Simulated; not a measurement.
# Br2Lu2O2, r2SCAN: a self-consistent calculation at fixed positions

Program: an electronic-structure code (development build), plane waves with its own PAW datasets. The cell is a crystal's, with a point defect. It was generated, and needn't be a real material.

## Input

Lengths are in Å, energies in eV and positions fractional. Keys for the starting density, mixing and convergence are left out.

```yaml
crystal:
  lattice:
    - [3.756555, 0.041903, -0.038449]
    - [0.041903, 3.874813, 0.052219]
    - [-0.085322, 0.115879, 8.323773]
  atoms:
    - { symbol: Br, position: [0.737286, 0.731658, 0.381029] }
    - { symbol: Lu, position: [0.285324, 0.239807, 0.629118] }
    - { symbol: Lu, position: [0.225607, 0.287618, 0.149107] }
    - { symbol: Br, position: [0.792278, 0.770751, 0.817671] }
    - { symbol: O, position: [0.801211, 0.23537, 0.512217] }
    - { symbol: O, position: [0.218556, 0.767603, 0.512711] }
kpoints:
  mp_grid: { grid: [5, 5, 2], shift: [0.5, 0.0, 0.5] }
magnetization:
  spin_polarized: false
scf:
  occupations: { method: fermi_dirac, width: 0.0102 }
  lower_state_search: "off"
hamiltonian:
  pseudopotentials: { kind: paw }
  xc: r2scan
basis:
  ecutwfc: 500
```

## Result

- Free energy: -36210.6557 eV per cell, -6035.1093 eV per atom (its zero depends on the PAW datasets)
- Energy extrapolated to zero smearing: -36210.6552 eV per cell
- Valence electrons: 76
- k-points at the start of the run: 25
- Spin: not polarised

Electrons near each atom are the smooth valence density's integral over a sphere (radii in Å: Br 1.40, Lu 1.40, O 0.95). The spheres may overlap, only waves up to 11 Å⁻¹ are summed, and the values aren't ionic charges.

| Atom | Electrons |
|---|---|
| Br 1 | 6.16 |
| Lu 2 | 23.23 |
| Lu 3 | 22.57 |
| Br 4 | 6.12 |
| O 5 | 5.76 |
| O 6 | 5.73 |

Long-wave Fourier components of the smooth valence density, as the integral over the cell of the density times exp(-iG·r), in electrons:

| h k l | d, Å | Re | Im |
|---|---|---|---|
| 0 0 1 | 8.320 | -16.0 | 0.46 |
| 0 0 2 | 4.160 | 0.57 | -33.2 |
| 0 1 0 | 3.873 | -2.13 | -29.9 |
| 1 0 0 | 3.755 | 1.98 | -29.8 |
| 0 1 1 | 3.549 | -5.75 | 6.45 |
| 0 1 -1 | 3.474 | -2.01 | -3.90 |
| 1 0 -1 | 3.450 | 4.80 | 4.77 |
| 1 0 1 | 3.396 | 0.34 | -3.02 |
| 0 1 2 | 2.875 | -35.0 | 6.52 |
| 1 0 -2 | 2.817 | 37.3 | 2.85 |
| 0 1 -2 | 2.796 | 37.8 | 1.59 |
| 0 0 3 | 2.773 | -12.2 | 5.23 |
| 1 0 2 | 2.759 | -34.3 | 5.23 |
| 1 1 0 | 2.727 | -28.0 | 3.72 |

This state isn't known to be the ground state.
